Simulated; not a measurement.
# Li3SmBi2Ni4Tm2, a composed functional +U: a self-consistent calculation at fixed positions

Program: an electronic-structure code (development build), plane waves with its own PAW datasets. The cell is a stack of two films. It was generated, and needn't be a real material.

## Input

Lengths are in Å, energies in eV and positions fractional. Keys for the starting density, mixing and convergence are left out.

```yaml
crystal:
  lattice:
    - [5.029171, 0.006235, -0.001537]
    - [2.509184, -4.29424, -0.01234]
    - [-0.003829, 0.03328, 12.405901]
  atoms:
    - { symbol: Li, position: [0.621176, 0.40356, 0.032329] }
    - { symbol: Li, position: [0.006102, 0.74219, 0.438812] }
    - { symbol: Li, position: [0.334284, 0.075861, 0.532329] }
    - { symbol: Sm, position: [0.276652, 0.088698, 0.234089] }
    - { symbol: Bi, position: [0.619296, 0.426483, 0.368177] }
    - { symbol: Bi, position: [0.030029, 0.690659, 0.099989] }
    - { symbol: Ni, position: [0.069856, 0.161567, 0.891656] }
    - { symbol: Ni, position: [0.075004, 0.644552, 0.89587] }
    - { symbol: Ni, position: [0.545189, 0.669465, 0.888634] }
    - { symbol: Ni, position: [0.2514, 0.831158, 0.721145] }
    - { symbol: Tm, position: [0.898362, 0.475643, 0.661435] }
    - { symbol: Tm, position: [0.603055, 0.080859, 0.761174] }
kpoints:
  mp_grid: { grid: [4, 4, 2], shift: [0.0, 0.5, 0.0] }
magnetization:
  spin_polarized: false
scf:
  occupations: { method: cold, width: 0.0772 }
hamiltonian:
  pseudopotentials: { kind: paw }
  xc: { exchange: r2scan, correlation: pbe }
  hubbard:
    projectors: all-electron-ortho-atomic
    sites:
      - { species: Ni, l: d, u_eff: 6.86 }
      - { species: Sm, l: f, u_eff: 7.09 }
      - { species: Tm, l: f, u_eff: 2.65 }
basis:
  ecutwfc: 500
```

## Result

- Free energy: -82890.7297 eV per cell, -6907.5608 eV per atom (its zero depends on the PAW datasets)
- Energy extrapolated to zero smearing: -82890.7243 eV per cell
- Valence electrons: 173
- k-points at the start of the run: 16
- Spin: not polarised

Electrons near each atom are the smooth valence density's integral over a sphere (radii in Å: Li 1.40, Sm 1.40, Bi 1.40, Ni 1.38, Tm 1.40). The spheres may overlap, only waves up to 11 Å⁻¹ are summed, and the values aren't ionic charges.

| Atom | Electrons |
|---|---|
| Li 1 | 2.85 |
| Li 2 | 2.53 |
| Li 3 | 2.58 |
| Sm 4 | 13.80 |
| Bi 5 | 12.92 |
| Bi 6 | 12.98 |
| Ni 7 | 17.64 |
| Ni 8 | 17.75 |
| Ni 9 | 17.75 |
| Ni 10 | 17.73 |
| Tm 11 | 20.88 |
| Tm 12 | 20.92 |

Eigenvalues of the Hubbard occupation matrices (for one spin):

- Sm 4 4f: 0.00 0.00 0.00 0.00 0.98 0.99 1.00
- Ni 7 3d: 0.80 0.92 0.94 0.96 0.96
- Ni 8 3d: 0.83 0.88 0.95 0.96 0.96
- Ni 9 3d: 0.83 0.92 0.94 0.95 0.96
- Ni 10 3d: 0.85 0.90 0.93 0.94 0.95
- Tm 11 4f: 0.36 1.00 1.00 1.00 1.00 1.00 1.00
- Tm 12 4f: 0.30 1.00 1.00 1.00 1.00 1.00 1.00

Long-wave Fourier components of the smooth valence density, as its integral over the cell times exp(-iG·r), in electrons:

| h k l | d, Å | Re | Im |
|---|---|---|---|
| 0 0 1 | 12.406 | 28.7 | 56.6 |
| 0 0 2 | 6.203 | -38.3 | 25.5 |
| 1 0 0 | 4.345 | 13.3 | -9.33 |
| 1 1 0 | 4.336 | -3.41 | -20.0 |
| 0 1 0 | 4.297 | -7.21 | 13.8 |
| 0 0 3 | 4.135 | 2.56 | 4.34 |
| 1 0 1 | 4.104 | 7.14 | -7.43 |
| 1 0 -1 | 4.098 | 18.0 | -19.8 |
| 1 1 -1 | 4.097 | -8.49 | 9.39 |
| 1 1 1 | 4.089 | 8.88 | 3.13 |
| 0 1 -1 | 4.067 | 15.8 | 13.2 |
| 0 1 1 | 4.054 | -9.93 | 19.3 |
| 1 0 2 | 3.563 | 16.3 | -10.2 |
| 1 1 -2 | 3.559 | -0.70 | -13.5 |

A later search on this cell and these settings reached a state 2.1 meV per atom lower, so the state above isn't the ground state.
